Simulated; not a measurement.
# Fe2O6Sr2, PBE +U: a self-consistent calculation at fixed positions

Program: an electronic-structure code (development build), plane waves with its own PAW datasets. The cell is a known structure type with other elements put in, at an estimated volume. It was generated, and needn't be a real material.

## Input

Lengths are in Å, energies in eV and positions fractional. Keys for the starting density, mixing and convergence are left out.

```yaml
crystal:
  lattice:
    - [3.92419736, 0.0, 0.0]
    - [0.0, 3.92419736, 0.0]
    - [0.0, 0.0, 7.84839471]
  atoms:
    - { symbol: Fe, position: [0.0, 0.0, 0.0], spin: 4.0 }
    - { symbol: Fe, position: [0.0, 0.0, 0.5], spin: 4.0 }
    - { symbol: O, position: [0.5, 0.0, 0.0] }
    - { symbol: O, position: [0.5, 0.0, 0.5] }
    - { symbol: O, position: [0.0, 0.5, 0.0] }
    - { symbol: O, position: [0.0, 0.5, 0.5] }
    - { symbol: O, position: [0.0, 0.0, 0.25] }
    - { symbol: O, position: [0.0, 0.0, 0.75] }
    - { symbol: Sr, position: [0.5, 0.5, 0.25] }
    - { symbol: Sr, position: [0.5, 0.5, 0.75] }
kpoints:
  mp_grid: { grid: [5, 5, 3], shift: [0.0, 0.0, 0.0] }
magnetization:
  spin_polarized: true
scf:
  occupations: { method: fermi_dirac, width: 0.0607 }
hamiltonian:
  pseudopotentials: { kind: paw }
  xc: pbe
  hubbard:
    projectors: all-electron-ortho-atomic
    sites: [{ species: Fe, l: d, u_eff: 4.23 }]
basis:
  ecutwfc: 420
```

## Result

- Free energy: -19453.7557 eV per cell, -1945.3756 eV per atom (its zero depends on the PAW datasets)
- Energy extrapolated to zero smearing: -19453.7343 eV per cell
- Valence electrons: 88
- k-points at the start of the run: 12
- Spin: collinear
- Total spin moment of the cell: about 8.4 μB

Electrons near each atom are the smooth valence density's integral over a sphere (radii in Å: Fe 1.40, O 0.95, Sr 1.40). The spheres may overlap, only waves up to 11 Å⁻¹ are summed, and the values aren't ionic charges. The spin moments are the program's own, from other spheres that don't overlap.

| Atom | Electrons | Spin moment, μB |
|---|---|---|
| Fe 1 | 16.17 | 3.54 |
| Fe 2 | 16.17 | 3.54 |
| O 3 | 5.65 | 0.09 |
| O 4 | 5.65 | 0.09 |
| O 5 | 5.65 | 0.09 |
| O 6 | 5.65 | 0.09 |
| O 7 | 5.65 | 0.08 |
| O 8 | 5.65 | 0.08 |
| Sr 9 | 8.04 | 0.01 |
| Sr 10 | 8.04 | 0.01 |

Long-wave Fourier components of the smooth valence density, as its integral over the cell times exp(-iG·r), in electrons:

| h k l | d, Å | Re | Im |
|---|---|---|---|
| 0 1 0 | 3.924 | 23.3 | 0.00 |
| 1 0 0 | 3.924 | 23.3 | 0.00 |
| 0 0 2 | 3.924 | 23.3 | 0.00 |
| 1 1 0 | 2.775 | 21.1 | 0.00 |
| 1 -1 0 | 2.775 | 21.1 | 0.00 |
| 0 1 2 | 2.775 | 21.1 | 0.00 |
| 0 1 -2 | 2.775 | 21.1 | 0.00 |
| 1 0 2 | 2.775 | 21.1 | 0.00 |
| 1 0 -2 | 2.775 | 21.1 | 0.00 |
| 1 1 2 | 2.266 | -8.74 | 0.00 |
| 1 1 -2 | 2.266 | -8.74 | 0.00 |
| 1 -1 2 | 2.266 | -8.74 | 0.00 |
| 1 -1 -2 | 2.266 | -8.74 | 0.00 |
| 0 2 0 | 1.962 | 38.2 | 0.00 |

This state isn't known to be the ground state.
